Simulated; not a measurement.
# In2ZnF4, a composed functional: a self-consistent calculation at fixed positions

Program: an electronic-structure code (development build), plane waves with its own PAW datasets. The cell is a known structure type with other elements put in, then strained and with its atoms displaced. It was generated, and needn't be a real material.

## Input

Lengths are in Å, energies in eV and positions fractional. Keys for the starting density, mixing and convergence are left out.

```yaml
crystal:
  lattice:
    - [0.016854, 5.11763, -0.087946]
    - [4.841309, 0.016854, -0.133154]
    - [2.562192, 2.655159, -4.862163]
  atoms:
    - { symbol: In, position: [0.491866, 0.512613, 0.011091] }
    - { symbol: In, position: [0.706461, 0.236086, 0.542422] }
    - { symbol: Zn, position: [0.037535, 0.979815, 0.998029] }
    - { symbol: F, position: [0.36678, 0.388321, 0.765321] }
    - { symbol: F, position: [0.589064, 0.08855, 0.27622] }
    - { symbol: F, position: [0.868771, 0.881141, 0.727954] }
    - { symbol: F, position: [0.128944, 0.631295, 0.243315] }
kpoints:
  mp_grid: { grid: [2, 3, 2], shift: [0, 0, 0] }
magnetization:
  spin_polarized: false
scf:
  occupations: { method: cold, width: 0.2911 }
hamiltonian:
  pseudopotentials: { kind: paw }
  xc:
    exchange: pbe
    correlation: pbe
    exx: { coeff: 0.389, omega: 0.271 }
basis:
  ecutwfc: 420
```

## Result

The hybrid ran on the mesh above. Its free energy and density were then corrected to a 4×4×4 mesh, by adding the change that a PBE run showed between the two meshes.

- Free energy: -17756.0839 eV per cell, -2536.5834 eV per atom (its zero depends on the PAW datasets)
- Valence electrons: 66
- k-points at the start of the run: 8
- Spin: not polarised

Electrons near each atom are the smooth valence density's integral over a sphere (radii in Å: In 1.40, Zn 1.40, F 0.96). The spheres may overlap, only waves up to 11 Å⁻¹ are summed, and the values aren't ionic charges.

| Atom | Electrons |
|---|---|
| In 1 | 11.61 |
| In 2 | 11.58 |
| Zn 3 | 11.12 |
| F 4 | 6.81 |
| F 5 | 6.73 |
| F 6 | 6.82 |
| F 7 | 6.82 |

Long-wave Fourier components of the smooth valence density, as its integral over the cell times exp(-iG·r), in electrons:

| h k l | d, Å | Re | Im |
|---|---|---|---|
| 0 0 1 | 4.744 | 9.27 | 2.04 |
| 1 0 1 | 4.571 | -1.11 | -12.6 |
| 1 0 0 | 4.437 | -3.83 | 5.26 |
| 0 1 1 | 4.408 | 0.80 | 10.8 |
| 0 1 0 | 4.215 | 1.91 | -5.87 |
| 1 1 1 | 3.523 | 8.80 | -1.02 |
| 1 -1 0 | 3.505 | 8.27 | -2.57 |
| 1 1 2 | 2.920 | 24.0 | -24.4 |
| 1 -1 -1 | 2.841 | 22.7 | -19.5 |
| 1 -1 1 | 2.798 | 21.0 | 18.1 |
| 1 1 0 | 2.745 | 19.7 | 21.7 |
| 1 0 2 | 2.734 | 3.93 | 3.43 |
| 0 1 2 | 2.716 | 0.52 | -4.86 |
| 1 0 -1 | 2.648 | 5.32 | -10.7 |

This state isn't known to be the ground state.
